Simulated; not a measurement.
# Cd6Tb2, r2SCAN +U: a self-consistent calculation at fixed positions

Program: an electronic-structure code (development build), plane waves with its own PAW datasets. The cell matches entry 1524114 of the Crystallography Open Database, at 1.036 times its volume per atom.

## Input

Lengths are in Å, energies in eV and positions fractional. Keys for the starting density, mixing and convergence are left out.

```yaml
crystal:
  lattice:
    - [3.52220762, 5.54913364, 0.0]
    - [3.52220762, -5.54913364, 0.0]
    - [0.0, 0.0, -4.90772056]
  atoms:
    - { symbol: Cd, position: [0.3079, 0.1179, 0.75] }
    - { symbol: Cd, position: [0.6921, 0.8821, 0.25] }
    - { symbol: Cd, position: [0.1179, 0.3079, 0.25] }
    - { symbol: Cd, position: [0.8821, 0.6921, 0.75] }
    - { symbol: Cd, position: [0.8249, 0.1751, 0.75] }
    - { symbol: Cd, position: [0.1751, 0.8249, 0.25] }
    - { symbol: Tb, position: [0.3679, 0.6321, 0.75], spin: 6.0 }
    - { symbol: Tb, position: [0.6321, 0.3679, 0.25], spin: -6.0 }
kpoints:
  mp_grid: { grid: [3, 3, 4], shift: [0.0, 0.0, 0.0] }
magnetization:
  spin_polarized: true
scf:
  occupations: { method: gaussian, width: 0.0106 }
hamiltonian:
  pseudopotentials: { kind: paw }
  xc: r2scan
  hubbard:
    projectors: all-electron-ortho-atomic
    sites: [{ species: Tb, l: f, u_eff: 2.5 }]
basis:
  ecutwfc: 500
```

## Result

- Free energy: -69525.1109 eV per cell, -8690.6389 eV per atom (its zero depends on the PAW datasets)
- Energy extrapolated to zero smearing: -69525.1107 eV per cell
- Valence electrons: 158
- k-points at the start of the run: 19 (the crystal's symmetry wasn't imposed)
- Spin: collinear
- Total spin moment of the cell: about 0.1 μB

Electrons near each atom are the smooth valence density's integral over a sphere (radii in Å: Cd 1.40, Tb 1.40). The spheres may overlap, only waves up to 11 Å⁻¹ are summed, and the values aren't ionic charges. The spin moments are the program's own, from other spheres that don't overlap.

| Atom | Electrons | Spin moment, μB |
|---|---|---|
| Cd 1 | 18.80 | 0.01 |
| Cd 2 | 18.80 | 0.00 |
| Cd 3 | 18.80 | 0.00 |
| Cd 4 | 18.80 | 0.01 |
| Cd 5 | 18.77 | 0.01 |
| Cd 6 | 18.77 | 0.00 |
| Tb 7 | 16.63 | 6.26 |
| Tb 8 | 16.62 | -6.23 |

Long-wave Fourier components of the smooth valence density, as the integral over the cell of the density times exp(-iG·r), in electrons:

| h k l | d, Å | Re | Im |
|---|---|---|---|
| 0 1 0 | 5.947 | 7.89 | 0.00 |
| 1 0 0 | 5.947 | 7.89 | 0.00 |
| 1 -1 0 | 5.549 | 2.37 | 0.00 |
| 0 1 1 | 3.785 | -0.26 | 0.00 |
| 0 1 -1 | 3.785 | 0.26 | 0.00 |
| 1 0 1 | 3.785 | 0.26 | 0.00 |
| 1 0 -1 | 3.785 | -0.26 | 0.00 |
| 1 -1 1 | 3.676 | 5.84 | 0.00 |
| 1 -1 -1 | 3.676 | -5.84 | 0.00 |
| 1 1 0 | 3.522 | 2.16 | 0.00 |
| 1 -2 0 | 3.275 | -11.8 | 0.00 |
| 2 -1 0 | 3.275 | -11.8 | 0.00 |
| 0 2 0 | 2.974 | -35.5 | 0.00 |
| 2 0 0 | 2.974 | -35.5 | 0.00 |

This state isn't known to be the ground state. An open f shell has many self-consistent states, and a run often ends in a higher one.
